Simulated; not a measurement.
# Mo2As8, r2SCAN: a self-consistent calculation at fixed positions

Program: an electronic-structure code (development build), plane waves with its own PAW datasets. The cell is a known structure type with other elements put in, then strained and with its atoms displaced. It was generated, and needn't be a real material.

## Input

Lengths are in Å, energies in eV and positions fractional. Keys for the starting density, mixing and convergence are left out.

```yaml
crystal:
  lattice:
    - [5.67759, -0.03725, 0.015245]
    - [2.877844, -5.834247, 0.050728]
    - [2.176672, 0.027769, -5.709208]
  atoms:
    - { symbol: Mo, position: [0.083251, 0.867962, 0.706805] }
    - { symbol: Mo, position: [0.927337, 0.132924, 0.287327] }
    - { symbol: As, position: [0.371185, 0.802039, 0.330211] }
    - { symbol: As, position: [0.830685, 0.844497, 0.16637] }
    - { symbol: As, position: [0.577329, 0.157406, 0.725326] }
    - { symbol: As, position: [0.206885, 0.122223, 0.808394] }
    - { symbol: As, position: [0.423981, 0.619691, 0.856898] }
    - { symbol: As, position: [0.916637, 0.608028, 0.727585] }
    - { symbol: As, position: [0.538498, 0.416184, 0.207037] }
    - { symbol: As, position: [0.977189, 0.503767, 0.313795] }
kpoints:
  mp_grid: { grid: [4, 3, 3], shift: [0.5, 0.5, 0.0] }
magnetization:
  spin_polarized: false
scf:
  occupations: { method: fermi_dirac, width: 0.0942 }
  lower_state_search: "off"
hamiltonian:
  pseudopotentials: { kind: paw }
  xc: r2scan
basis:
  ecutwfc: 500
```

## Result

- Free energy: -48847.2350 eV per cell, -4884.7235 eV per atom (its zero depends on the PAW datasets)
- Energy extrapolated to zero smearing: -48847.1684 eV per cell
- Valence electrons: 148
- k-points at the start of the run: 18
- Spin: not polarised

Electrons near each atom are the smooth valence density's integral over a sphere (radii in Å: Mo 1.40, As 1.40). The spheres may overlap, only waves up to 11 Å⁻¹ are summed, and the values aren't ionic charges.

| Atom | Electrons |
|---|---|
| Mo 1 | 13.45 |
| Mo 2 | 12.84 |
| As 3 | 14.50 |
| As 4 | 14.48 |
| As 5 | 14.40 |
| As 6 | 14.58 |
| As 7 | 14.26 |
| As 8 | 14.27 |
| As 9 | 14.30 |
| As 10 | 14.32 |

Long-wave Fourier components of the smooth valence density, as its integral over the cell times exp(-iG·r), in electrons:

| h k l | d, Å | Re | Im |
|---|---|---|---|
| 0 1 0 | 5.815 | -0.29 | 14.2 |
| 0 0 1 | 5.715 | 1.71 | 0.87 |
| 1 1 0 | 4.863 | 12.8 | 1.38 |
| 1 0 0 | 4.798 | 8.92 | 0.25 |
| 1 1 1 | 4.471 | -1.74 | -5.34 |
| 1 0 1 | 4.459 | 8.34 | -2.85 |
| 0 1 -1 | 4.106 | -4.25 | -10.1 |
| 0 1 1 | 4.046 | 0.29 | 10.1 |
| 1 1 -1 | 3.231 | 8.98 | 11.7 |
| 1 0 -1 | 3.197 | -24.7 | 3.46 |
| 1 2 0 | 3.158 | 9.15 | 0.78 |
| 1 -1 0 | 3.105 | 1.55 | -13.9 |
| 1 2 1 | 3.030 | -46.5 | 0.92 |
| 1 -1 1 | 3.019 | 43.8 | 3.13 |

This state isn't known to be the ground state.
